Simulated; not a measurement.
# F6Rb2Th, r2SCAN with spin-orbit coupling: a self-consistent calculation at fixed positions

Program: an electronic-structure code (development build), plane waves with its own PAW datasets. The cell is strained, with displaced atoms. It was generated, and needn't be a real material.

## Input

Lengths are in Å, energies in eV and positions fractional. Keys for the starting density, mixing and convergence are left out.

```yaml
crystal:
  lattice:
    - [3.459268, 6.075203, -0.075007]
    - [-3.484564, 6.089808, 0.030889]
    - [-0.059209, -0.014242, 3.893619]
  atoms:
    - { symbol: F, position: [0.211672, 0.772741, 0.510543] }
    - { symbol: F, position: [0.735291, 0.037379, 0.614109] }
    - { symbol: F, position: [0.932081, 0.256536, 0.524075] }
    - { symbol: Rb, position: [0.341027, 0.339196, 0.509455] }
    - { symbol: Rb, position: [0.669815, 0.653523, 0.479083] }
    - { symbol: F, position: [0.633976, 0.366282, 0.934972] }
    - { symbol: F, position: [0.340937, 0.95558, 0.990027] }
    - { symbol: F, position: [0.024294, 0.637639, 0.937057] }
    - { symbol: Th, position: [0.961198, 0.014411, 0.966786] }
kpoints:
  mp_grid: { grid: [3, 3, 5], shift: [0.5, 0.0, 0.5] }
magnetization:
  noncollinear: true
  spin_orbit: true
scf:
  occupations: { method: fermi_dirac }
hamiltonian:
  pseudopotentials: { kind: paw_fr }
  xc: r2scan
total_charge: -2
basis:
  ecutwfc: 500
```

## Result

- Free energy: -24615.1569 eV per cell, -2735.0174 eV per atom (its zero depends on the PAW datasets)
- Energy extrapolated to zero smearing: -24615.1065 eV per cell
- Valence electrons: 74
- k-points at the start of the run: 23
- Spin: spinor wavefunctions, with every site's spin moment under 0.01 μB

Electrons near each atom are the smooth valence density's integral over a sphere (radii in Å: F 0.96, Rb 1.40, Th 1.40). The spheres may overlap, only waves up to 11 Å⁻¹ are summed, and the values aren't ionic charges.

| Atom | Electrons |
|---|---|
| F 1 | 6.77 |
| F 2 | 6.88 |
| F 3 | 6.79 |
| Rb 4 | 7.57 |
| Rb 5 | 7.56 |
| F 6 | 6.78 |
| F 7 | 6.74 |
| F 8 | 6.75 |
| Th 9 | 8.87 |

Long-wave Fourier components of the smooth valence density, as its integral over the cell times exp(-iG·r), in electrons:

| h k l | d, Å | Re | Im |
|---|---|---|---|
| 1 1 0 | 6.082 | 13.6 | 1.76 |
| 0 1 0 | 6.040 | 5.70 | -0.64 |
| 1 0 0 | 6.018 | 6.70 | 3.65 |
| 0 0 1 | 3.892 | -4.10 | 11.3 |
| 1 2 0 | 3.508 | 5.85 | -6.11 |
| 2 1 0 | 3.495 | 4.73 | 6.49 |
| 1 -1 0 | 3.471 | -5.07 | -3.76 |
| 1 0 -1 | 3.314 | 5.89 | -3.80 |
| 0 1 1 | 3.306 | 5.69 | 4.42 |
| 1 1 -1 | 3.289 | 6.12 | -3.30 |
| 1 1 1 | 3.268 | -4.69 | 3.51 |
| 0 1 -1 | 3.238 | 1.26 | 0.29 |
| 1 0 1 | 3.224 | -2.75 | 0.33 |
| 2 2 0 | 3.041 | -6.98 | -1.92 |

A later search on this cell and these settings reached a state 17 meV per atom lower, so the state above isn't the ground state.
